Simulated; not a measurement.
# Ni2SnCu, a composed functional: a self-consistent calculation at fixed positions

Program: an electronic-structure code (development build), plane waves with its own PAW datasets. The cell is a crystal's, with a point defect. It was generated, and needn't be a real material.

## Input

Lengths are in Å, energies in eV and positions fractional. Keys for the starting density, mixing and convergence are left out.

```yaml
crystal:
  lattice:
    - [0.067217, 3.009295, 3.042873]
    - [3.059133, 0.031927, 3.078163]
    - [3.033991, 3.019444, 0.057068]
  atoms:
    - { symbol: Ni, position: [0.46367, 0.5368, 0.508191] }
    - { symbol: Ni, position: [0.30729, 0.267566, 0.193759] }
    - { symbol: Sn, position: [0.66766, 0.779513, 0.764291] }
    - { symbol: Cu, position: [0.95279, 0.991903, 0.064125] }
kpoints:
  mp_grid: { grid: [5, 5, 5], shift: [0.0, 0.5, 0.0] }
magnetization:
  spin_polarized: false
scf:
  occupations: { method: fermi_dirac }
  lower_state_search: "off"
hamiltonian:
  pseudopotentials: { kind: paw }
  xc: { exchange: slater, correlation: pbe }
basis:
  ecutwfc: 420
```

## Result

- Free energy: -23832.7342 eV per cell, -5958.1835 eV per atom (its zero depends on the PAW datasets)
- Energy extrapolated to zero smearing: -23832.6906 eV per cell
- Valence electrons: 69
- k-points at the start of the run: 63
- Spin: not polarised

Electrons near each atom are the smooth valence density's integral over a sphere (radii in Å: Ni 1.38, Sn 1.40, Cu 1.40). The spheres may overlap, only waves up to 11 Å⁻¹ are summed, and the values aren't ionic charges.

| Atom | Electrons |
|---|---|
| Ni 1 | 17.77 |
| Ni 2 | 17.76 |
| Sn 3 | 12.56 |
| Cu 4 | 18.90 |

Long-wave Fourier components of the smooth valence density, as the integral over the cell of the density times exp(-iG·r), in electrons:

| h k l | d, Å | Re | Im |
|---|---|---|---|
| 1 1 1 | 3.541 | 4.86 | 5.47 |
| 0 1 0 | 3.491 | 1.39 | -1.32 |
| 0 0 1 | 3.453 | 5.55 | -9.83 |
| 1 0 0 | 3.437 | -8.96 | -4.41 |
| 1 1 0 | 3.031 | 7.49 | 8.50 |
| 0 1 1 | 3.012 | 5.68 | -9.93 |
| 1 0 1 | 2.998 | 6.85 | -2.44 |
| 1 2 1 | 2.170 | 39.3 | -5.38 |
| 1 1 2 | 2.140 | 37.9 | -3.01 |
| 2 1 1 | 2.139 | 36.2 | 3.57 |
| 0 1 -1 | 2.124 | 36.8 | -2.19 |
| 1 -1 0 | 2.110 | 36.0 | 8.60 |
| 1 0 -1 | 2.104 | 32.1 | 6.60 |
| 2 2 1 | 1.846 | -7.53 | -0.57 |

This state isn't known to be the ground state. Spin polarisation was switched off, and a magnetic state may lie much lower.
